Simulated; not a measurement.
# Eu2LiC2, PBE +U: a self-consistent calculation at fixed positions

Program: an electronic-structure code (development build), plane waves with its own PAW datasets. The cell is a known structure type with other elements put in, then strained and with its atoms displaced. It was generated, and needn't be a real material.

## Input

Lengths are in Å, energies in eV and positions fractional. Keys for the starting density, mixing and convergence are left out.

```yaml
crystal:
  lattice:
    - [3.510186, 6.150663, 0.059247]
    - [-3.334746, 6.049373, -0.015471]
    - [0.053369, 0.018052, 4.870924]
  atoms:
    - { symbol: Eu, position: [0.319823, 0.330932, 0.270324] }
    - { symbol: Eu, position: [0.64735, 0.677458, 0.731787] }
    - { symbol: Li, position: [0.999357, 0.01098, 0.979078] }
    - { symbol: C, position: [0.99809, 0.001769, 0.386405] }
    - { symbol: C, position: [0.004379, 0.003264, 0.624133] }
kpoints:
  mp_grid: { grid: [3, 3, 4], shift: [0.0, 0.5, 0.5] }
magnetization:
  spin_polarized: true
scf:
  occupations: { method: fermi_dirac }
hamiltonian:
  pseudopotentials: { kind: paw }
  xc: pbe
  hubbard:
    projectors: all-electron-ortho-atomic
    sites: [{ species: Eu, l: f, u_eff: 6.89 }]
basis:
  ecutwfc: 420
```

## Result

- Free energy: -18234.8860 eV per cell, -3646.9772 eV per atom (its zero depends on the PAW datasets)
- Energy extrapolated to zero smearing: -18234.8511 eV per cell
- Valence electrons: 45
- k-points at the start of the run: 18
- Spin: collinear
- Total spin moment of the cell: about 14.5 μB

Electrons near each atom are the smooth valence density's integral over a sphere (radii in Å: Eu 1.40, Li 1.40, C 1.06). The spheres may overlap, only waves up to 11 Å⁻¹ are summed, and the values aren't ionic charges. The spin moments are the program's own, from other spheres that don't overlap.

| Atom | Electrons | Spin moment, μB |
|---|---|---|
| Eu 1 | 14.69 | 7.08 |
| Eu 2 | 14.69 | 7.08 |
| Li 3 | 3.51 | 0.00 |
| C 4 | 4.39 | 0.00 |
| C 5 | 4.47 | 0.00 |

Long-wave Fourier components of the smooth valence density, as its integral over the cell times exp(-iG·r), in electrons:

| h k l | d, Å | Re | Im |
|---|---|---|---|
| 1 1 0 | 6.098 | -4.86 | -1.46 |
| 1 0 0 | 6.042 | -4.67 | -1.54 |
| 0 1 0 | 5.894 | -3.17 | 0.06 |
| 0 0 1 | 4.870 | -5.73 | 0.50 |
| 1 0 1 | 3.834 | -20.3 | -1.28 |
| 1 1 1 | 3.818 | 18.7 | 1.88 |
| 1 1 -1 | 3.793 | -20.3 | -1.97 |
| 0 1 -1 | 3.783 | 19.1 | -0.93 |
| 1 0 -1 | 3.751 | 18.3 | 1.89 |
| 0 1 1 | 3.726 | -20.8 | 0.98 |
| 2 1 0 | 3.540 | 29.6 | 3.67 |
| 1 2 0 | 3.451 | 29.3 | 0.62 |
| 1 -1 0 | 3.421 | 29.0 | 2.98 |
| 2 2 0 | 3.049 | -2.27 | -1.88 |

This state isn't known to be the ground state.
